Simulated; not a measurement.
# SnB2O6Cd, r2SCAN: a self-consistent calculation at fixed positions

Program: an electronic-structure code (development build), plane waves with its own PAW datasets. The cell is a known structure type with other elements put in, then strained and with its atoms displaced. It was generated, and needn't be a real material.

## Input

Lengths are in Å, energies in eV and positions fractional. Keys for the starting density, mixing and convergence are left out.

```yaml
crystal:
  lattice:
    - [2.355387, 4.094044, -0.025771]
    - [-2.312214, 4.069118, -0.028387]
    - [-2.323839, 1.315001, 4.875503]
  atoms:
    - { symbol: Sn, position: [0.499018, 0.997285, 0.498939] }
    - { symbol: B, position: [0.267499, 0.458267, 0.814279] }
    - { symbol: B, position: [0.727873, 0.540447, 0.190524] }
    - { symbol: O, position: [0.527001, 0.236105, 0.737614] }
    - { symbol: O, position: [0.230412, 0.781143, 0.736781] }
    - { symbol: O, position: [0.974853, 0.495982, 0.735079] }
    - { symbol: O, position: [0.478825, 0.76, 0.266123] }
    - { symbol: O, position: [0.759445, 0.212448, 0.264186] }
    - { symbol: O, position: [0.025258, 0.497144, 0.263732] }
    - { symbol: Cd, position: [0.00438, 0.00276, 0.002806] }
kpoints:
  mp_grid: { grid: [5, 5, 4], shift: [0.5, 0.0, 0.5] }
magnetization:
  spin_polarized: false
scf:
  occupations: { method: fermi_dirac }
  lower_state_search: "off"
hamiltonian:
  pseudopotentials: { kind: paw }
  xc: r2scan
basis:
  ecutwfc: 500
```

## Result

- Free energy: -18033.0627 eV per cell, -1803.3063 eV per atom (its zero depends on the PAW datasets)
- Energy extrapolated to zero smearing: -18033.0627 eV per cell
- Valence electrons: 76
- k-points at the start of the run: 50
- Spin: not polarised

Electrons near each atom are the smooth valence density's integral over a sphere (radii in Å: Sn 1.40, B 1.15, O 0.95, Cd 1.40). The spheres may overlap, only waves up to 11 Å⁻¹ are summed, and the values aren't ionic charges.

| Atom | Electrons |
|---|---|
| Sn 1 | 12.44 |
| B 2 | 5.88 |
| B 3 | 5.85 |
| O 4 | 5.97 |
| O 5 | 6.01 |
| O 6 | 5.99 |
| O 7 | 6.03 |
| O 8 | 5.99 |
| O 9 | 5.98 |
| Cd 10 | 19.23 |

Long-wave Fourier components of the smooth valence density, as its integral over the cell times exp(-iG·r), in electrons:

| h k l | d, Å | Re | Im |
|---|---|---|---|
| 0 0 1 | 4.886 | 4.60 | -0.36 |
| 1 1 0 | 3.945 | 6.40 | -0.60 |
| 1 0 0 | 3.916 | 6.54 | -0.28 |
| 0 1 1 | 3.881 | 6.47 | -0.90 |
| 1 0 -1 | 3.567 | 14.3 | -0.60 |
| 1 1 1 | 3.545 | 14.0 | -0.41 |
| 0 1 0 | 3.545 | 14.0 | -0.28 |
| 1 1 -1 | 2.745 | 28.0 | -0.22 |
| 1 0 1 | 2.716 | 27.5 | -0.22 |
| 0 1 2 | 2.702 | 27.4 | -0.24 |
| 0 0 2 | 2.443 | -6.04 | -0.11 |
| 1 0 -2 | 2.385 | 4.19 | 0.22 |
| 0 1 -1 | 2.380 | 4.31 | -0.08 |
| 1 1 2 | 2.366 | 4.29 | -1.28 |

This state isn't known to be the ground state.
